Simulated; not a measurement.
# Se8Ta2Lu2, PBEsol: a self-consistent calculation at fixed positions

Program: an electronic-structure code (development build), plane waves with its own PAW datasets. The cell is a known structure type with other elements put in, then strained and with its atoms displaced. It was generated, and needn't be a real material.

## Input

Lengths are in Å, energies in eV and positions fractional. Keys for the starting density, mixing and convergence are left out.

```yaml
crystal:
  lattice:
    - [6.688748, -0.000436, 0.000188]
    - [-0.000451, 6.923072, -8.7e-05]
    - [-0.684204, -3.6e-05, 6.425317]
  atoms:
    - { symbol: Se, position: [0.085118, 0.078942, 0.237925] }
    - { symbol: Se, position: [0.402569, 0.087375, 0.748586] }
    - { symbol: Se, position: [0.9106, 0.912267, 0.746302] }
    - { symbol: Se, position: [0.601409, 0.911669, 0.261292] }
    - { symbol: Se, position: [0.500747, 0.437661, 0.273442] }
    - { symbol: Se, position: [0.998854, 0.432241, 0.740503] }
    - { symbol: Se, position: [0.498454, 0.572392, 0.720005] }
    - { symbol: Se, position: [0.001094, 0.568192, 0.273281] }
    - { symbol: Ta, position: [0.247402, 0.311465, 0.007791] }
    - { symbol: Ta, position: [0.750704, 0.694472, 0.004832] }
    - { symbol: Lu, position: [0.261221, 0.763653, 0.506475] }
    - { symbol: Lu, position: [0.740774, 0.239581, 0.499908] }
kpoints:
  mp_grid: { grid: [3, 3, 3], shift: [0.5, 0.5, 0.0] }
magnetization:
  spin_polarized: false
scf:
  occupations: { method: methfessel_paxton, width: 0.0113 }
  lower_state_search: "off"
hamiltonian:
  pseudopotentials: { kind: paw }
  xc: pbesol
basis:
  ecutwfc: 420
```

## Result

- Free energy: -92237.6332 eV per cell, -7686.4694 eV per atom (its zero depends on the PAW datasets)
- Energy extrapolated to zero smearing: -92237.6332 eV per cell
- Valence electrons: 204
- k-points at the start of the run: 14
- Spin: not polarised

Electrons near each atom are the smooth valence density's integral over a sphere (radii in Å: Se 1.40, Ta 1.40, Lu 1.40). The spheres may overlap, only waves up to 11 Å⁻¹ are summed, and the values aren't ionic charges.

| Atom | Electrons |
|---|---|
| Se 1 | 14.99 |
| Se 2 | 15.01 |
| Se 3 | 14.98 |
| Se 4 | 15.04 |
| Se 5 | 15.28 |
| Se 6 | 15.24 |
| Se 7 | 15.28 |
| Se 8 | 15.22 |
| Ta 9 | 11.11 |
| Ta 10 | 11.07 |
| Lu 11 | 23.00 |
| Lu 12 | 22.94 |

Long-wave Fourier components of the smooth valence density, as its integral over the cell times exp(-iG·r), in electrons:

| h k l | d, Å | Re | Im |
|---|---|---|---|
| 0 1 0 | 6.923 | -7.46 | 1.78 |
| 1 0 0 | 6.651 | -1.44 | 0.56 |
| 0 0 1 | 6.425 | -31.5 | 0.18 |
| 1 0 -1 | 4.887 | 3.76 | -0.94 |
| 1 -1 0 | 4.797 | -7.53 | 0.86 |
| 1 1 0 | 4.796 | 9.62 | -0.36 |
| 0 1 -1 | 4.710 | -3.30 | -2.17 |
| 0 1 1 | 4.710 | -3.66 | -1.40 |
| 1 0 1 | 4.395 | 8.32 | -1.39 |
| 1 -1 -1 | 3.993 | 52.3 | 2.18 |
| 1 1 -1 | 3.992 | -55.3 | -0.46 |
| 1 -1 1 | 3.710 | 54.3 | -2.34 |
| 1 1 1 | 3.710 | -52.0 | -0.47 |
| 0 2 0 | 3.462 | 5.80 | 0.84 |

This state isn't known to be the ground state.
